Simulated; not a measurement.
# N2Co2, a composed functional: a self-consistent calculation at fixed positions

Program: an electronic-structure code (development build), plane waves with its own PAW datasets. The cell is a known structure type with other elements put in, at an estimated volume. It was generated, and needn't be a real material.

## Input

Lengths are in Å, energies in eV and positions fractional. Keys for the starting density, mixing and convergence are left out.

```yaml
crystal:
  lattice:
    - [2.0786, 4.1572, 2.0786]
    - [2.0786, 0.0, 2.0786]
    - [-2.0786, 0.0, 2.0786]
  atoms:
    - { symbol: "N", position: [0.0, 0.0, 0.0] }
    - { symbol: "N", position: [0.5, 0.0, 0.5] }
    - { symbol: Co, position: [0.0, 0.5, 0.5] }
    - { symbol: Co, position: [0.5, 0.5, 0.0] }
kpoints:
  mp_grid: { grid: [4, 7, 6], shift: [0.5, 0.0, 0.0] }
magnetization:
  spin_polarized: false
scf:
  occupations: { method: fermi_dirac, width: 0.0113 }
hamiltonian:
  pseudopotentials: { kind: paw }
  xc: { exchange: { rpbe: 0.26, rpw86: 0.74 }, correlation: lda }
basis:
  ecutwfc: 420
```

## Result

- Free energy: -11138.2073 eV per cell, -2784.5518 eV per atom (its zero depends on the PAW datasets)
- Energy extrapolated to zero smearing: -11138.2065 eV per cell
- Valence electrons: 44
- k-points at the start of the run: 56
- Spin: not polarised

Electrons near each atom are the smooth valence density's integral over a sphere (radii in Å: N 1.02, Co 1.39). The spheres may overlap, only waves up to 11 Å⁻¹ are summed, and the values aren't ionic charges.

| Atom | Electrons |
|---|---|
| N 1 | 4.88 |
| N 2 | 4.88 |
| Co 3 | 17.02 |
| Co 4 | 17.02 |

Long-wave Fourier components of the smooth valence density, as its integral over the cell times exp(-iG·r), in electrons:

| h k l | d, Å | Re | Im |
|---|---|---|---|
| 0 1 0 | 2.400 | -16.6 | 0.00 |
| 1 0 1 | 2.400 | -16.6 | 0.00 |
| 1 0 -1 | 2.400 | -16.6 | 0.00 |
| 2 1 0 | 2.400 | -16.6 | 0.00 |
| 1 1 1 | 2.079 | 24.3 | 0.00 |
| 1 1 -1 | 2.079 | 24.3 | 0.00 |
| 2 0 0 | 2.079 | 24.3 | 0.00 |
| 3 1 -1 | 1.470 | 15.9 | 0.00 |
| 0 0 2 | 1.470 | 15.9 | 0.00 |
| 1 -1 1 | 1.470 | 15.9 | 0.00 |
| 1 -1 -1 | 1.470 | 15.9 | 0.00 |
| 2 2 0 | 1.470 | 15.9 | 0.00 |
| 3 1 1 | 1.470 | 15.9 | 0.00 |
| 0 1 2 | 1.253 | -9.82 | 0.00 |

This state isn't known to be the ground state.
